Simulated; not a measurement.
# AgHg2TiPr3, PBE: a self-consistent calculation at fixed positions

Program: an electronic-structure code (development build), plane waves with its own PAW datasets. The cell is a stack of two films. It was generated, and needn't be a real material.

## Input

Lengths are in Å, energies in eV and positions fractional. Keys for the starting density, mixing and convergence are left out.

```yaml
crystal:
  lattice:
    - [4.036242, -0.11798, -0.104347]
    - [-0.55259, -3.955023, -0.007527]
    - [-0.367071, 0.0906, 13.808435]
  atoms:
    - { symbol: Ag, position: [0.61339, 0.995501, 0.086894] }
    - { symbol: Hg, position: [0.607247, 0.525173, 0.211634] }
    - { symbol: Hg, position: [0.100471, 0.473587, 0.063817] }
    - { symbol: Ti, position: [0.091484, 0.959307, 0.222138] }
    - { symbol: Pr, position: [0.529943, 0.839787, 0.429733] }
    - { symbol: Pr, position: [0.022302, 0.290521, 0.650318] }
    - { symbol: Pr, position: [0.545042, 0.852781, 0.868909] }
kpoints:
  mp_grid: { grid: [5, 5, 2], shift: [0.5, 0.0, 0.0] }
magnetization:
  spin_polarized: false
scf:
  occupations: { method: fermi_dirac }
  lower_state_search: "off"
hamiltonian:
  pseudopotentials: { kind: paw }
  xc: pbe
basis:
  ecutwfc: 420
```

## Result

- Free energy: -58515.5866 eV per cell, -8359.3695 eV per atom (its zero depends on the PAW datasets)
- Energy extrapolated to zero smearing: -58514.6948 eV per cell
- Valence electrons: 110
- k-points at the start of the run: 26
- Spin: not polarised

Electrons near each atom are the smooth valence density's integral over a sphere (radii in Å: Ag 1.40, Hg 1.40, Ti 1.40, Pr 1.40). The spheres may overlap, only waves up to 11 Å⁻¹ are summed, and the values aren't ionic charges.

| Atom | Electrons |
|---|---|
| Ag 1 | 18.38 |
| Hg 2 | 18.94 |
| Hg 3 | 18.73 |
| Ti 4 | 10.86 |
| Pr 5 | 10.33 |
| Pr 6 | 10.32 |
| Pr 7 | 10.32 |

Long-wave Fourier components of the smooth valence density, as its integral over the cell times exp(-iG·r), in electrons:

| h k l | d, Å | Re | Im |
|---|---|---|---|
| 0 0 1 | 13.794 | 30.5 | -33.9 |
| 0 0 2 | 6.897 | -2.88 | -31.8 |
| 0 0 3 | 4.598 | -11.2 | -10.9 |
| 1 0 0 | 4.009 | -10.8 | 7.99 |
| 0 1 0 | 3.969 | 0.30 | 7.73 |
| 1 0 -1 | 3.906 | -8.40 | -6.85 |
| 0 1 -1 | 3.825 | -10.3 | -2.58 |
| 0 1 1 | 3.804 | 5.35 | 5.71 |
| 1 0 1 | 3.796 | 3.36 | 11.2 |
| 1 0 -2 | 3.550 | -0.41 | 9.85 |
| 0 1 -2 | 3.456 | 19.5 | -9.65 |
| 0 0 4 | 3.448 | -7.43 | 0.77 |
| 0 1 2 | 3.425 | -11.0 | 9.24 |
| 1 0 2 | 3.389 | 1.66 | -17.4 |

This state isn't known to be the ground state.
